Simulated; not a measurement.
# Bi8F4, r2SCAN with spin-orbit coupling: a self-consistent calculation at fixed positions

Program: an electronic-structure code (development build), plane waves with its own PAW datasets. The cell is a known structure type with other elements put in, at an estimated volume. It was generated, and needn't be a real material.

## Input

Lengths are in Å, energies in eV and positions fractional. Keys for the starting density, mixing and convergence are left out.

```yaml
crystal:
  lattice:
    - [6.774391, 0.0, 0.0]
    - [-1.921855, 6.796222, 0.0]
    - [-1.321865, -2.253583, 6.601711]
  atoms:
    - { symbol: Bi, position: [0.24723, 0.68827, 0.00784] }
    - { symbol: Bi, position: [0.75277, 0.31173, 0.99216] }
    - { symbol: Bi, position: [0.23212, 0.16575, 0.95263] }
    - { symbol: Bi, position: [0.76788, 0.83425, 0.04737] }
    - { symbol: Bi, position: [0.27644, 0.06318, 0.48397] }
    - { symbol: Bi, position: [0.72356, 0.93682, 0.51603] }
    - { symbol: Bi, position: [0.25658, 0.54572, 0.46177] }
    - { symbol: Bi, position: [0.74342, 0.45428, 0.53823] }
    - { symbol: F, position: [0.45646, 0.90388, 0.78148] }
    - { symbol: F, position: [0.54354, 0.09612, 0.21852] }
    - { symbol: F, position: [0.45738, 0.46189, 0.78452] }
    - { symbol: F, position: [0.54262, 0.53811, 0.21548] }
kpoints:
  mp_grid: { grid: [3, 3, 3], shift: [0.0, 0.5, 0.5] }
magnetization:
  noncollinear: true
  spin_orbit: true
scf:
  occupations: { method: gaussian, width: 0.0224 }
hamiltonian:
  pseudopotentials: { kind: paw_fr }
  xc: r2scan
basis:
  ecutwfc: 500
```

## Result

- Free energy: -102254.1899 eV per cell, -8521.1825 eV per atom (its zero depends on the PAW datasets)
- Energy extrapolated to zero smearing: -102254.1885 eV per cell
- Valence electrons: 148
- k-points at the start of the run: 14
- Spin: spinor wavefunctions, with every site's spin moment under 0.01 μB

Electrons near each atom are the smooth valence density's integral over a sphere (radii in Å: Bi 1.40, F 0.96). The spheres may overlap, only waves up to 11 Å⁻¹ are summed, and the values aren't ionic charges.

| Atom | Electrons |
|---|---|
| Bi 1 | 12.68 |
| Bi 2 | 12.68 |
| Bi 3 | 12.69 |
| Bi 4 | 12.69 |
| Bi 5 | 12.72 |
| Bi 6 | 12.72 |
| Bi 7 | 12.69 |
| Bi 8 | 12.69 |
| F 9 | 6.68 |
| F 10 | 6.68 |
| F 11 | 6.68 |
| F 12 | 6.68 |

Long-wave Fourier components of the smooth valence density, as its integral over the cell times exp(-iG·r), in electrons:

| h k l | d, Å | Re | Im |
|---|---|---|---|
| 0 0 1 | 6.602 | 5.15 | 0.00 |
| 0 1 0 | 6.432 | 0.33 | 0.00 |
| 1 0 0 | 6.268 | -27.6 | 0.00 |
| 0 1 -1 | 5.599 | -1.40 | 0.00 |
| 1 -1 0 | 5.510 | -0.05 | 0.00 |
| 1 0 -1 | 5.336 | -1.91 | 0.00 |
| 1 -1 1 | 4.306 | 0.74 | 0.00 |
| 1 -1 -1 | 4.158 | -1.94 | 0.00 |
| 1 1 -1 | 4.057 | -1.98 | 0.00 |
| 1 0 1 | 4.027 | 6.33 | 0.00 |
| 0 1 1 | 4.005 | 4.43 | 0.00 |
| 1 1 0 | 3.883 | 1.00 | 0.00 |
| 0 1 -2 | 3.420 | -4.81 | 0.00 |
| 1 -2 0 | 3.356 | 27.4 | 0.00 |

This state isn't known to be the ground state.
